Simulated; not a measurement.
# Ge4Ca2Be4, PBE: a self-consistent calculation at fixed positions

Program: an electronic-structure code (development build), plane waves with its own PAW datasets. The cell is strained, with displaced atoms. It was generated, and needn't be a real material.

## Input

Lengths are in Å, energies in eV and positions fractional. Keys for the starting density, mixing and convergence are left out.

```yaml
crystal:
  lattice:
    - [3.933283, 0.001922, 0.003411]
    - [0.001922, 3.916203, -0.019213]
    - [0.008417, -0.047412, 9.701763]
  atoms:
    - { symbol: Ge, position: [0.255026, 0.227132, 0.366265] }
    - { symbol: Ge, position: [0.773996, 0.807643, 0.623017] }
    - { symbol: Ca, position: [0.203187, 0.244101, 0.741496] }
    - { symbol: Ca, position: [0.785261, 0.761271, 0.267866] }
    - { symbol: Be, position: [0.211309, 0.286262, 0.112828] }
    - { symbol: Be, position: [0.806663, 0.751699, 0.894203] }
    - { symbol: Ge, position: [0.75334, 0.220919, 0.005411] }
    - { symbol: Ge, position: [0.237083, 0.687529, 0.979784] }
    - { symbol: Be, position: [0.778904, 0.237472, 0.485045] }
    - { symbol: Be, position: [0.214063, 0.792747, 0.488022] }
kpoints:
  mp_grid: { grid: [5, 5, 2], shift: [0.0, 0.5, 0.0] }
magnetization:
  spin_polarized: false
scf:
  occupations: { method: fermi_dirac }
  lower_state_search: "off"
hamiltonian:
  pseudopotentials: { kind: paw }
  xc: pbe
basis:
  ecutwfc: 420
```

## Result

- Free energy: -21184.2248 eV per cell, -2118.4225 eV per atom (its zero depends on the PAW datasets)
- Energy extrapolated to zero smearing: -21184.1973 eV per cell
- Valence electrons: 84
- k-points at the start of the run: 26
- Spin: not polarised

Electrons near each atom are the smooth valence density's integral over a sphere (radii in Å: Ge 1.40, Ca 1.40, Be 1.31). The spheres may overlap, only waves up to 11 Å⁻¹ are summed, and the values aren't ionic charges.

| Atom | Electrons |
|---|---|
| Ge 1 | 13.36 |
| Ge 2 | 13.24 |
| Ca 3 | 8.64 |
| Ca 4 | 8.62 |
| Be 5 | 2.37 |
| Be 6 | 2.58 |
| Ge 7 | 13.34 |
| Ge 8 | 13.44 |
| Be 9 | 2.15 |
| Be 10 | 2.21 |

Long-wave Fourier components of the smooth valence density, as its integral over the cell times exp(-iG·r), in electrons:

| h k l | d, Å | Re | Im |
|---|---|---|---|
| 0 0 1 | 9.701 | 5.77 | 0.30 |
| 0 0 2 | 4.851 | 10.2 | 3.42 |
| 1 0 0 | 3.933 | 7.07 | 0.02 |
| 0 1 0 | 3.916 | 4.20 | -1.26 |
| 1 0 1 | 3.647 | -2.35 | 1.27 |
| 0 1 -1 | 3.644 | -1.63 | -1.95 |
| 1 0 -1 | 3.643 | 2.29 | -2.72 |
| 0 1 1 | 3.619 | -11.2 | -0.27 |
| 0 0 3 | 3.234 | 35.5 | 3.70 |
| 0 1 -2 | 3.062 | -15.1 | 3.49 |
| 1 0 2 | 3.058 | 18.1 | 0.34 |
| 1 0 -2 | 3.053 | -21.0 | 3.07 |
| 0 1 2 | 3.033 | 10.4 | -2.24 |
| 1 1 0 | 2.776 | -9.72 | 9.25 |

This state isn't known to be the ground state.
